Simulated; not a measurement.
# Si2Pt2La, PBE: a self-consistent calculation at fixed positions

Program: an electronic-structure code (development build), plane waves with its own PAW datasets. The cell is a slab in vacuum. It was generated, and needn't be a real material.

## Input

Lengths are in Å, energies in eV and positions fractional. Keys for the starting density, mixing and convergence are left out.

```yaml
crystal:
  lattice:
    - [4.263635, 0.0, 0.0]
    - [-0.073222, -4.186444, 0.0]
    - [0.0, 0.0, 20.92823652]
  atoms:
    - { symbol: Si, position: [0.559656, 0.578522, 0.40614984] }
    - { symbol: Si, position: [0.156297, 0.013541, 0.51747266] }
    - { symbol: Pt, position: [0.57445, 0.044408, 0.46666016] }
    - { symbol: Pt, position: [0.079591, 0.57569, 0.45836317] }
    - { symbol: La, position: [0.556923, 0.534573, 0.59385016] }
kpoints:
  mp_grid: { grid: [4, 4, 1], shift: [0.5, 0.5, 0.0] }
magnetization:
  spin_polarized: false
scf:
  occupations: { method: fermi_dirac }
  lower_state_search: "off"
hamiltonian:
  pseudopotentials: { kind: paw }
  xc: pbe
efield:
  axis: 3
  dipole_correction: true
  amplitude: 0.03
basis:
  ecutwfc: 420
```

## Result

- Free energy: -32568.1978 eV per cell, -6513.6396 eV per atom (its zero depends on the PAW datasets)
- Energy extrapolated to zero smearing: -32568.1140 eV per cell
- Valence electrons: 55
- k-points at the start of the run: 8
- Spin: not polarised

Electrons near each atom are the smooth valence density's integral over a sphere (radii in Å: Si 1.40, Pt 1.40, La 1.40). The spheres may overlap, only waves up to 11 Å⁻¹ are summed, and the values aren't ionic charges.

| Atom | Electrons |
|---|---|
| Si 1 | 3.59 |
| Si 2 | 4.23 |
| Pt 3 | 17.34 |
| Pt 4 | 17.23 |
| La 5 | 8.15 |

Long-wave Fourier components of the smooth valence density, as its integral over the cell times exp(-iG·r), in electrons:

| h k l | d, Å | Re | Im |
|---|---|---|---|
| 0 0 1 | 20.928 | -50.6 | -4.13 |
| 0 0 2 | 10.464 | 39.4 | 8.99 |
| 0 0 3 | 6.976 | -25.4 | -14.4 |
| 0 0 4 | 5.232 | 12.9 | 19.4 |
| 1 0 0 | 4.263 | -6.70 | 0.64 |
| 0 1 0 | 4.186 | -4.51 | 4.60 |
| 0 0 5 | 4.186 | -4.01 | -23.0 |
| 1 0 1 | 4.177 | 4.54 | -2.80 |
| 1 0 -1 | 4.177 | 6.49 | 2.25 |
| 0 1 1 | 4.105 | 3.77 | -5.62 |
| 0 1 -1 | 4.105 | 2.44 | -2.47 |
| 1 0 2 | 3.948 | -0.97 | 3.54 |
| 1 0 -2 | 3.948 | -4.19 | -4.72 |
| 0 1 2 | 3.887 | -0.82 | 5.06 |

This state isn't known to be the ground state.
